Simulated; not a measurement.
# Ga8Ni2Ho2, BLYP: a self-consistent calculation at fixed positions

Program: an electronic-structure code (development build), plane waves with its own PAW datasets. The cell matches entry 1523100 of the Crystallography Open Database, at 0.975 times its volume per atom.

## Input

Lengths are in Å, energies in eV and positions fractional. Keys for the starting density, mixing and convergence are left out.

```yaml
crystal:
  lattice:
    - [2.00949861, 7.51640733, 0.0]
    - [2.00949861, -7.51640733, 0.0]
    - [0.0, 0.0, -6.49009049]
  atoms:
    - { symbol: Ga, position: [0.5, 0.5, 0.0] }
    - { symbol: Ga, position: [0.5, 0.5, 0.5] }
    - { symbol: Ga, position: [0.316, 0.684, 0.949] }
    - { symbol: Ga, position: [0.684, 0.316, 0.449] }
    - { symbol: Ga, position: [0.684, 0.316, 0.051] }
    - { symbol: Ga, position: [0.316, 0.684, 0.551] }
    - { symbol: Ni, position: [0.774, 0.226, 0.75] }
    - { symbol: Ni, position: [0.226, 0.774, 0.25] }
    - { symbol: Ho, position: [0.119, 0.881, 0.75] }
    - { symbol: Ho, position: [0.881, 0.119, 0.25] }
    - { symbol: Ga, position: [0.927, 0.073, 0.75] }
    - { symbol: Ga, position: [0.073, 0.927, 0.25] }
kpoints:
  mp_grid: { grid: [5, 5, 3], shift: [0.0, 0.0, 0.0] }
magnetization:
  spin_polarized: false
scf:
  occupations: { method: fermi_dirac }
  lower_state_search: "off"
hamiltonian:
  pseudopotentials: { kind: paw }
  xc: blyp
basis:
  ecutwfc: 420
```

## Result

- Free energy: -64722.4422 eV per cell, -5393.5369 eV per atom (its zero depends on the PAW datasets)
- Energy extrapolated to zero smearing: -64721.7832 eV per cell
- Valence electrons: 182
- k-points at the start of the run: 18
- Spin: not polarised

Electrons near each atom are the smooth valence density's integral over a sphere (radii in Å: Ga 1.40, Ni 1.38, Ho 1.40). The spheres may overlap, only waves up to 11 Å⁻¹ are summed, and the values aren't ionic charges.

| Atom | Electrons |
|---|---|
| Ga 1 | 12.03 |
| Ga 2 | 12.03 |
| Ga 3 | 12.31 |
| Ga 4 | 12.31 |
| Ga 5 | 12.31 |
| Ga 6 | 12.31 |
| Ni 7 | 18.05 |
| Ni 8 | 18.05 |
| Ho 9 | 19.07 |
| Ho 10 | 19.07 |
| Ga 11 | 12.16 |
| Ga 12 | 12.16 |

Long-wave Fourier components of the smooth valence density, as its integral over the cell times exp(-iG·r), in electrons:

| h k l | d, Å | Re | Im |
|---|---|---|---|
| 1 -1 0 | 7.516 | -23.6 | 0.00 |
| 1 -1 1 | 4.912 | -2.85 | 0.00 |
| 1 -1 -1 | 4.912 | 2.85 | 0.00 |
| 0 1 0 | 3.883 | 8.98 | 0.00 |
| 1 0 0 | 3.883 | 8.98 | 0.00 |
| 2 -2 0 | 3.758 | 5.49 | 0.00 |
| 0 1 1 | 3.332 | 6.10 | 0.00 |
| 0 1 -1 | 3.332 | -6.10 | 0.00 |
| 1 0 1 | 3.332 | -6.10 | 0.00 |
| 1 0 -1 | 3.332 | 6.10 | 0.00 |
| 2 -2 1 | 3.252 | 14.0 | 0.00 |
| 2 -2 -1 | 3.252 | -14.0 | 0.00 |
| 0 0 2 | 3.245 | -26.6 | 0.00 |
| 1 -2 0 | 3.135 | -9.20 | 0.00 |

This state isn't known to be the ground state.
